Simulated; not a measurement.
# Si4Lu2Rh4, LDA: a self-consistent calculation at fixed positions

Program: an electronic-structure code (development build), plane waves with its own PAW datasets. The cell is a slab in vacuum. It was generated, and needn't be a real material.

## Input

Lengths are in Å, energies in eV and positions fractional. Keys for the starting density, mixing and convergence are left out.

```yaml
crystal:
  lattice:
    - [5.764513, 0.0, 0.0]
    - [-0.034964, -5.730793, 0.0]
    - [0.0, 0.0, 21.34132019]
  atoms:
    - { symbol: Si, position: [0.490801, 0.899152, 0.48606544] }
    - { symbol: Si, position: [0.709717, 0.423862, 0.60171161] }
    - { symbol: Si, position: [0.816205, 0.425393, 0.42295616] }
    - { symbol: Si, position: [0.050545, 0.932327, 0.55175055] }
    - { symbol: Lu, position: [0.059541, 0.921259, 0.40138663] }
    - { symbol: Lu, position: [0.241953, 0.455003, 0.52688407] }
    - { symbol: Rh, position: [0.539056, 0.155146, 0.39828839] }
    - { symbol: Rh, position: [0.76215, 0.668086, 0.51224374] }
    - { symbol: Rh, position: [0.550606, 0.667922, 0.40323929] }
    - { symbol: Rh, position: [0.775377, 0.198856, 0.52262356] }
kpoints:
  mp_grid: { grid: [3, 3, 1], shift: [0.5, 0.5, 0.0] }
magnetization:
  spin_polarized: false
scf:
  occupations: { method: fermi_dirac, width: 0.0653 }
  lower_state_search: "off"
hamiltonian:
  pseudopotentials: { kind: paw }
  xc: lda
efield:
  axis: 3
  dipole_correction: true
  amplitude: 0.164
basis:
  ecutwfc: 420
```

## Result

- Free energy: -56533.4382 eV per cell, -5653.3438 eV per atom (its zero depends on the PAW datasets)
- Energy extrapolated to zero smearing: -56533.3855 eV per cell
- Valence electrons: 134
- k-points at the start of the run: 5
- Spin: not polarised

Electrons near each atom are the smooth valence density's integral over a sphere (radii in Å: Si 1.40, Lu 1.40, Rh 1.40). The spheres may overlap, only waves up to 11 Å⁻¹ are summed, and the values aren't ionic charges.

| Atom | Electrons |
|---|---|
| Si 1 | 4.09 |
| Si 2 | 3.41 |
| Si 3 | 4.03 |
| Si 4 | 3.36 |
| Lu 5 | 22.66 |
| Lu 6 | 22.70 |
| Rh 7 | 16.25 |
| Rh 8 | 16.78 |
| Rh 9 | 16.53 |
| Rh 10 | 16.62 |

Long-wave Fourier components of the smooth valence density, as its integral over the cell times exp(-iG·r), in electrons:

| h k l | d, Å | Re | Im |
|---|---|---|---|
| 0 0 1 | 21.341 | -119 | -24.8 |
| 0 0 2 | 10.671 | 82.2 | 36.7 |
| 0 0 3 | 7.114 | -37.9 | -29.0 |
| 1 0 0 | 5.764 | -3.43 | 12.2 |
| 0 1 0 | 5.731 | -3.48 | 4.07 |
| 1 0 1 | 5.565 | 2.34 | -5.60 |
| 1 0 -1 | 5.565 | 1.38 | -16.8 |
| 0 1 1 | 5.535 | 14.3 | -17.6 |
| 0 1 -1 | 5.535 | -1.48 | 12.1 |
| 0 0 4 | 5.335 | 3.00 | 4.62 |
| 1 0 2 | 5.072 | 0.83 | -0.14 |
| 1 0 -2 | 5.072 | 3.00 | 17.9 |
| 0 1 2 | 5.049 | -27.4 | 23.6 |
| 0 1 -2 | 5.049 | -0.52 | -25.0 |

This state isn't known to be the ground state.
